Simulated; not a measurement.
# Mg8Ag, PBE: a self-consistent calculation at fixed positions

Program: an electronic-structure code (development build), plane waves with its own PAW datasets. The system is an isolated atom, molecule or cluster in a periodic box.

## Input

Lengths are in Å, energies in eV and positions fractional. Keys for the starting density, mixing and convergence are left out.

```yaml
crystal:
  lattice:
    - [16.351608, 0.0, 0.0]
    - [0.0, 16.028232, 0.0]
    - [0.0, 0.0, 15.645595]
  atoms:
    - { symbol: Mg, position: [0.57987703, 0.380185189, 0.646014145] }
    - { symbol: Mg, position: [0.572972791, 0.447360406, 0.320828661] }
    - { symbol: Mg, position: [0.538376981, 0.68683038, 0.542673477] }
    - { symbol: Mg, position: [0.693023747, 0.51862101, 0.504780963] }
    - { symbol: Mg, position: [0.306976253, 0.473826029, 0.491326717] }
    - { symbol: Mg, position: [0.45723602, 0.31316962, 0.456224191] }
    - { symbol: Mg, position: [0.42291713, 0.54712922, 0.679171339] }
    - { symbol: Ag, position: [0.500277435, 0.493277221, 0.494987726] }
    - { symbol: Mg, position: [0.422227918, 0.614458966, 0.351684184] }
kpoints:
  mp_grid: { grid: [1, 1, 1], shift: [0.0, 0.0, 0.0] }
magnetization:
  spin_polarized: false
scf:
  occupations: { method: fermi_dirac }
  lower_state_search: "off"
hamiltonian:
  pseudopotentials: { kind: paw }
  xc: pbe
total_charge: 1
basis:
  ecutwfc: 420
```

## Result

- Free energy: -22967.8425 eV per cell, -2551.9825 eV per atom (its zero depends on the PAW datasets)
- Energy extrapolated to zero smearing: -22967.7879 eV per cell
- Valence electrons: 98
- k-points at the start of the run: 1
- Spin: not polarised

Electrons near each atom are the smooth valence density's integral over a sphere (radii in Å: Mg 1.40, Ag 1.40). The spheres may overlap, only waves up to 11 Å⁻¹ are summed, and the values aren't ionic charges.

| Atom | Electrons |
|---|---|
| Mg 1 | 8.65 |
| Mg 2 | 8.66 |
| Mg 3 | 8.65 |
| Mg 4 | 8.65 |
| Mg 5 | 8.65 |
| Mg 6 | 8.66 |
| Mg 7 | 8.65 |
| Ag 8 | 17.97 |
| Mg 9 | 8.65 |

Long-wave Fourier components of the smooth valence density, as its integral over the cell times exp(-iG·r), in electrons:

| h k l | d, Å | Re | Im |
|---|---|---|---|
| 1 0 0 | 16.352 | -78.8 | -0.34 |
| 0 1 0 | 16.028 | -78.3 | -1.81 |
| 0 0 1 | 15.646 | -76.8 | -0.98 |
| 1 1 0 | 11.446 | 62.7 | 1.64 |
| 1 -1 0 | 11.446 | 59.2 | -1.08 |
| 1 0 1 | 11.305 | 59.0 | 1.10 |
| 1 0 -1 | 11.305 | 61.9 | -0.75 |
| 0 1 1 | 11.196 | 60.8 | 2.53 |
| 0 1 -1 | 11.196 | 60.7 | 0.59 |
| 1 1 1 | 9.238 | -44.4 | -1.96 |
| 1 1 -1 | 9.238 | -43.5 | -0.48 |
| 1 -1 1 | 9.238 | -48.9 | -0.03 |
| 1 -1 -1 | 9.238 | -46.5 | 2.17 |
| 2 0 0 | 8.176 | 41.3 | 0.53 |

This state isn't known to be the ground state.
